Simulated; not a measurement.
# Si2Os2Lu, r2SCAN: a self-consistent calculation at fixed positions

Program: an electronic-structure code (development build), plane waves with its own PAW datasets. The cell is a crystal's, with a point defect. It was generated, and needn't be a real material.

## Input

Lengths are in Å, energies in eV and positions fractional. Keys for the starting density, mixing and convergence are left out.

```yaml
crystal:
  lattice:
    - [0.004769, 4.015212, -0.018413]
    - [4.013723, 0.004769, -0.023618]
    - [2.036688, 2.031385, -4.656685]
  atoms:
    - { symbol: Si, position: [0.67393, 0.185338, 0.550785] }
    - { symbol: Os, position: [0.369551, 0.795995, 0.524393] }
    - { symbol: Lu, position: [0.933629, 0.962108, 0.993326] }
    - { symbol: Os, position: [0.327069, 0.429605, 0.256815] }
    - { symbol: Si, position: [0.636231, 0.610666, 0.763014] }
kpoints:
  mp_grid: { grid: [5, 5, 4], shift: [0.0, 0.5, 0.0] }
magnetization:
  spin_polarized: false
scf:
  occupations: { method: fermi_dirac }
  lower_state_search: "off"
hamiltonian:
  pseudopotentials: { kind: paw }
  xc: r2scan
basis:
  ecutwfc: 500
```

## Result

- Free energy: -38813.5032 eV per cell, -7762.7006 eV per atom (its zero depends on the PAW datasets)
- Energy extrapolated to zero smearing: -38813.4356 eV per cell
- Valence electrons: 65
- k-points at the start of the run: 51
- Spin: not polarised

Electrons near each atom are the smooth valence density's integral over a sphere (radii in Å: Si 1.40, Os 1.40, Lu 1.40). The spheres may overlap, only waves up to 11 Å⁻¹ are summed, and the values aren't ionic charges.

| Atom | Electrons |
|---|---|
| Si 1 | 4.77 |
| Os 2 | 16.02 |
| Lu 3 | 23.16 |
| Os 4 | 15.40 |
| Si 5 | 5.28 |

Long-wave Fourier components of the smooth valence density, as its integral over the cell times exp(-iG·r), in electrons:

| h k l | d, Å | Re | Im |
|---|---|---|---|
| 0 0 1 | 4.635 | 5.93 | -6.56 |
| 0 1 1 | 3.699 | 7.98 | 6.02 |
| 1 0 1 | 3.697 | 15.2 | 18.0 |
| 1 0 0 | 3.672 | 2.86 | -7.00 |
| 0 1 0 | 3.667 | 11.2 | 9.91 |
| 1 1 1 | 2.842 | 18.5 | 17.6 |
| 1 -1 0 | 2.835 | 15.5 | 11.9 |
| 0 1 2 | 2.463 | 25.4 | 12.3 |
| 1 0 2 | 2.460 | 11.1 | 10.0 |
| 1 1 2 | 2.439 | 12.1 | -3.32 |
| 1 0 -1 | 2.438 | 25.0 | 8.38 |
| 0 1 -1 | 2.435 | 16.9 | -9.68 |
| 1 -1 -1 | 2.421 | 17.5 | 4.94 |
| 1 -1 1 | 2.417 | 24.7 | -6.34 |

This state isn't known to be the ground state.
